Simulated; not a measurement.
# P4In4, PBE: a self-consistent calculation at fixed positions

Program: an electronic-structure code (development build), plane waves with its own PAW datasets. The cell is strained, with displaced atoms. It was generated, and needn't be a real material.

## Input

Lengths are in Å, energies in eV and positions fractional. Keys for the starting density, mixing and convergence are left out.

```yaml
crystal:
  lattice:
    - [-2.847498, 5.922694, 3.15256]
    - [2.688242, -2.888143, 5.999457]
    - [2.882651, 2.999649, -0.041452]
  atoms:
    - { symbol: P, position: [0.12802, 0.18932, 0.436722] }
    - { symbol: P, position: [0.133833, 0.697328, 0.939317] }
    - { symbol: P, position: [0.616939, 0.938267, 0.196354] }
    - { symbol: P, position: [0.629199, 0.444519, 0.676324] }
    - { symbol: In, position: [0.992979, 0.994648, 0.001953] }
    - { symbol: In, position: [0.988186, 0.498086, 0.510587] }
    - { symbol: In, position: [0.515489, 0.737041, 0.744897] }
    - { symbol: In, position: [0.499068, 0.243348, 0.245317] }
kpoints:
  mp_grid: { grid: [3, 3, 5], shift: [0.5, 0.0, 0.0] }
magnetization:
  spin_polarized: false
scf:
  occupations: { method: fermi_dirac }
  lower_state_search: "off"
hamiltonian:
  pseudopotentials: { kind: paw }
  xc: pbe
basis:
  ecutwfc: 420
```

## Result

- Free energy: -25415.3663 eV per cell, -3176.9208 eV per atom (its zero depends on the PAW datasets)
- Energy extrapolated to zero smearing: -25415.3658 eV per cell
- Valence electrons: 72
- k-points at the start of the run: 23
- Spin: not polarised

Electrons near each atom are the smooth valence density's integral over a sphere (radii in Å: P 1.39, In 1.40). The spheres may overlap, only waves up to 11 Å⁻¹ are summed, and the values aren't ionic charges.

| Atom | Electrons |
|---|---|
| P 1 | 4.53 |
| P 2 | 4.52 |
| P 3 | 4.59 |
| P 4 | 4.68 |
| In 5 | 11.55 |
| In 6 | 11.54 |
| In 7 | 11.63 |
| In 8 | 11.56 |

Long-wave Fourier components of the smooth valence density, as its integral over the cell times exp(-iG·r), in electrons:

| h k l | d, Å | Re | Im |
|---|---|---|---|
| 0 1 0 | 7.136 | -0.32 | 0.46 |
| 1 0 0 | 6.889 | -0.22 | 2.05 |
| 1 -1 0 | 5.238 | 1.39 | -0.80 |
| 1 1 0 | 4.715 | -0.52 | -0.59 |
| 1 0 1 | 4.005 | -0.86 | 0.05 |
| 0 0 1 | 3.954 | -0.31 | 0.31 |
| 1 -1 1 | 3.594 | -0.07 | 1.44 |
| 0 2 0 | 3.568 | 0.08 | -1.22 |
| 0 1 -1 | 3.465 | 34.1 | 11.1 |
| 0 1 1 | 3.452 | 0.16 | -1.77 |
| 2 0 0 | 3.445 | 33.1 | -9.05 |
| 1 1 1 | 3.398 | 33.6 | 10.7 |
| 1 -2 0 | 3.313 | 31.9 | 6.40 |
| 2 -1 0 | 3.238 | -1.64 | -0.38 |

This state isn't known to be the ground state.
